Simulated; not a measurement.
# Mg3Tm3Ga3, a composed functional: a self-consistent calculation at fixed positions

Program: an electronic-structure code (development build), plane waves with its own PAW datasets. The cell is strained, with displaced atoms. It was generated, and needn't be a real material.

## Input

Lengths are in Å, energies in eV and positions fractional. Keys for the starting density, mixing and convergence are left out.

```yaml
crystal:
  lattice:
    - [3.52548, 6.065002, -0.167108]
    - [-3.343482, 5.959925, -0.054099]
    - [-0.068875, -0.077837, 4.302894]
  atoms:
    - { symbol: Mg, position: [0.250535, 0.756481, 0.520637] }
    - { symbol: Mg, position: [0.752956, 0.026807, 0.536577] }
    - { symbol: Mg, position: [0.006192, 0.229733, 0.508645] }
    - { symbol: Tm, position: [0.543912, 0.434048, 0.994077] }
    - { symbol: Tm, position: [0.416204, 0.979988, 0.007089] }
    - { symbol: Tm, position: [0.015622, 0.56286, 0.044311] }
    - { symbol: Ga, position: [0.677524, 0.636691, 0.47108] }
    - { symbol: Ga, position: [0.317477, 0.347869, 0.492363] }
    - { symbol: Ga, position: [0.007013, 0.020811, 0.960403] }
kpoints:
  mp_grid: { grid: [3, 3, 4], shift: [0.5, 0.0, 0.5] }
magnetization:
  spin_polarized: false
scf:
  occupations: { method: fermi_dirac }
  lower_state_search: standard
hamiltonian:
  pseudopotentials: { kind: paw }
  xc: { exchange: r2scan, correlation: pbesol }
basis:
  ecutwfc: 500
```

## Result

- Free energy: -55973.3025 eV per cell, -6219.2558 eV per atom (its zero depends on the PAW datasets)
- Energy extrapolated to zero smearing: -55972.8428 eV per cell
- Valence electrons: 138
- k-points at the start of the run: 18
- Spin: not polarised

Electrons near each atom are the smooth valence density's integral over a sphere (radii in Å: Mg 1.40, Tm 1.40, Ga 1.40). The spheres may overlap, only waves up to 11 Å⁻¹ are summed, and the values aren't ionic charges.

| Atom | Electrons |
|---|---|
| Mg 1 | 9.26 |
| Mg 2 | 9.11 |
| Mg 3 | 9.32 |
| Tm 4 | 20.94 |
| Tm 5 | 20.93 |
| Tm 6 | 20.95 |
| Ga 7 | 12.29 |
| Ga 8 | 12.42 |
| Ga 9 | 12.40 |

Long-wave Fourier components of the smooth valence density, as its integral over the cell times exp(-iG·r), in electrons:

| h k l | d, Å | Re | Im |
|---|---|---|---|
| 1 0 0 | 6.037 | -6.26 | -7.80 |
| 1 1 0 | 6.008 | -1.66 | -3.19 |
| 0 1 0 | 5.886 | -9.86 | -1.49 |
| 0 0 1 | 4.299 | 19.9 | -1.71 |
| 1 0 -1 | 3.580 | -4.10 | -4.56 |
| 1 1 -1 | 3.557 | -1.94 | -11.1 |
| 2 1 0 | 3.505 | -2.42 | 13.4 |
| 0 1 1 | 3.488 | 2.44 | 11.0 |
| 0 1 -1 | 3.456 | -3.88 | -6.41 |
| 1 1 1 | 3.438 | -2.75 | 9.20 |
| 1 -1 0 | 3.432 | 2.99 | -7.48 |
| 1 0 1 | 3.429 | -4.97 | -5.93 |
| 1 2 0 | 3.416 | 8.85 | -21.7 |
| 2 0 0 | 3.019 | 27.0 | 0.96 |

This state isn't known to be the ground state.
